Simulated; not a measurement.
# RbVF3, a composed functional: a self-consistent calculation at fixed positions

Program: an electronic-structure code (development build), plane waves with its own PAW datasets. The cell is a crystal's, with a point defect. It was generated, and needn't be a real material.

## Input

Lengths are in Å, energies in eV and positions fractional. Keys for the starting density, mixing and convergence are left out.

```yaml
crystal:
  lattice:
    - [4.17946, -0.059697, 0.040472]
    - [-0.059697, 4.270326, 0.084634]
    - [0.040472, 0.084634, 4.100124]
  atoms:
    - { symbol: Rb, position: [0.997765, 0.986873, 0.984105] }
    - { symbol: V, position: [0.492208, 0.492838, 0.987453], spin: 2.0 }
    - { symbol: F, position: [0.990867, 0.481464, 0.486025] }
    - { symbol: F, position: [0.512135, 0.005326, 0.49752] }
    - { symbol: F, position: [0.513321, 0.499283, 0.493096] }
kpoints:
  mp_grid: { grid: [3, 3, 3], shift: [0, 0, 0] }
magnetization:
  spin_polarized: true
scf:
  occupations: { method: gaussian, width: 0.0966 }
hamiltonian:
  pseudopotentials: { kind: paw }
  xc:
    exchange: pbe
    correlation: pbe
    exx: { coeff: 0.123, omega: 0.32 }
basis:
  ecutwfc: 420
```

## Result

The hybrid ran on the mesh above. Its free energy and density were then corrected to a 4×4×5 mesh, by adding the change that a PBE run showed between the two meshes.

- Free energy: -8602.0123 eV per cell, -1720.4025 eV per atom (its zero depends on the PAW datasets)
- Valence electrons: 43
- k-points at the start of the run: 14
- Spin: collinear
- Total spin moment of the cell: about 3.0 μB

Electrons near each atom are the smooth valence density's integral over a sphere (radii in Å: Rb 1.40, V 1.40, F 0.96). The spheres may overlap, only waves up to 11 Å⁻¹ are summed, and the values aren't ionic charges. The spin moments are the program's own, from other spheres that don't overlap.

| Atom | Electrons | Spin moment, μB |
|---|---|---|
| Rb 1 | 7.52 | 0.05 |
| V 2 | 11.71 | 2.23 |
| F 3 | 6.67 | -0.06 |
| F 4 | 6.68 | 0.00 |
| F 5 | 6.74 | -0.12 |

Long-wave Fourier components of the smooth valence density, as its integral over the cell times exp(-iG·r), in electrons:

| h k l | d, Å | Re | Im |
|---|---|---|---|
| 0 1 0 | 4.266 | -10.3 | -0.93 |
| 1 0 0 | 4.178 | -10.3 | 0.94 |
| 0 0 1 | 4.097 | -3.50 | 0.42 |
| 1 -1 0 | 3.029 | 6.90 | -0.14 |
| 0 1 1 | 3.017 | 1.22 | 1.22 |
| 1 0 1 | 2.955 | 1.41 | -1.93 |
| 1 1 0 | 2.943 | 6.70 | 0.39 |
| 0 1 -1 | 2.897 | 1.09 | 0.42 |
| 1 0 -1 | 2.896 | 1.12 | -1.08 |
| 1 -1 -1 | 2.452 | 15.0 | -1.43 |
| 1 1 1 | 2.440 | 14.6 | 2.77 |
| 1 -1 1 | 2.419 | 14.9 | 0.89 |
| 1 1 -1 | 2.343 | 14.4 | 0.47 |
| 0 2 0 | 2.133 | 21.0 | 1.65 |

This state isn't known to be the ground state.
